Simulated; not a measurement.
# Cd2Cr4O8, PBE +U: a self-consistent calculation at fixed positions

Program: an electronic-structure code (development build), plane waves with its own PAW datasets. The cell is strained, with displaced atoms. It was generated, and needn't be a real material.

## Input

Lengths are in Å, energies in eV and positions fractional. Keys for the starting density, mixing and convergence are left out.

```yaml
crystal:
  lattice:
    - [-0.036891, 4.323383, 4.324299]
    - [4.284238, -0.006751, 4.294159]
    - [4.281173, 4.290178, -0.003685]
  atoms:
    - { symbol: Cd, position: [0.986696, 0.99485, 0.022899] }
    - { symbol: Cd, position: [0.26455, 0.219006, 0.261096] }
    - { symbol: Cr, position: [0.63333, 0.595357, 0.644694], spin: 3.0 }
    - { symbol: Cr, position: [0.139762, 0.609522, 0.651883], spin: 3.0 }
    - { symbol: Cr, position: [0.626593, 0.596645, 0.136769], spin: -3.0 }
    - { symbol: Cr, position: [0.614048, 0.121408, 0.622486], spin: -3.0 }
    - { symbol: O, position: [0.386851, 0.3724, 0.395051] }
    - { symbol: O, position: [0.414421, 0.862015, 0.871745] }
    - { symbol: O, position: [0.387396, 0.409274, 0.856367] }
    - { symbol: O, position: [0.845859, 0.420157, 0.838993] }
    - { symbol: O, position: [0.852561, 0.360198, 0.372923] }
    - { symbol: O, position: [0.846604, 0.88095, 0.858697] }
    - { symbol: O, position: [0.346387, 0.861911, 0.400393] }
    - { symbol: O, position: [0.878357, 0.877921, 0.409858] }
kpoints:
  mp_grid: { grid: [4, 4, 4], shift: [0.5, 0.5, 0.0] }
magnetization:
  spin_polarized: true
scf:
  occupations: { method: fermi_dirac }
hamiltonian:
  pseudopotentials: { kind: paw }
  xc: pbe
  hubbard:
    projectors: all-electron-ortho-atomic
    sites: [{ species: Cr, l: d, u: 2.04, j: 0.49 }]
basis:
  ecutwfc: 420
```

## Result

- Free energy: -34556.8659 eV per cell, -2468.3476 eV per atom (its zero depends on the PAW datasets)
- Energy extrapolated to zero smearing: -34556.8659 eV per cell
- Valence electrons: 144
- k-points at the start of the run: 32
- Spin: collinear
- Total spin moment of the cell: about 0.0 μB

Electrons near each atom are the smooth valence density's integral over a sphere (radii in Å: Cd 1.40, Cr 1.40, O 0.95). The spheres may overlap, only waves up to 11 Å⁻¹ are summed, and the values aren't ionic charges. The spin moments are the program's own, from other spheres that don't overlap.

| Atom | Electrons | Spin moment, μB |
|---|---|---|
| Cd 1 | 19.18 | 0.00 |
| Cd 2 | 19.64 | 0.00 |
| Cr 3 | 14.03 | 2.14 |
| Cr 4 | 13.60 | 2.36 |
| Cr 5 | 13.54 | -2.40 |
| Cr 6 | 13.85 | -2.35 |
| O 7 | 5.76 | -0.02 |
| O 8 | 5.70 | -0.01 |
| O 9 | 5.78 | 0.03 |
| O 10 | 5.80 | 0.02 |
| O 11 | 5.71 | -0.02 |
| O 12 | 5.69 | 0.00 |
| O 13 | 5.81 | 0.03 |
| O 14 | 5.73 | -0.01 |

Long-wave Fourier components of the smooth valence density, as the integral over the cell of the density times exp(-iG·r), in electrons:

| h k l | d, Å | Re | Im |
|---|---|---|---|
| 1 0 0 | 5.012 | -4.70 | 3.03 |
| 0 1 0 | 4.966 | -1.21 | -1.25 |
| 0 0 1 | 4.961 | -2.83 | 2.41 |
| 1 1 1 | 4.955 | -3.10 | -3.51 |
| 1 1 0 | 4.311 | 4.80 | 0.54 |
| 1 0 1 | 4.310 | -1.09 | 0.98 |
| 0 1 1 | 4.301 | -5.00 | -3.68 |
| 1 -1 0 | 3.059 | 27.0 | -5.85 |
| 2 1 1 | 3.057 | 27.8 | 4.76 |
| 1 0 -1 | 3.057 | 27.0 | 5.17 |
| 0 1 -1 | 3.039 | 26.9 | 11.2 |
| 1 2 1 | 3.033 | 26.1 | -0.09 |
| 1 1 2 | 3.030 | 26.9 | 0.31 |
| 2 0 1 | 2.611 | 27.7 | 19.2 |

This state isn't known to be the ground state.
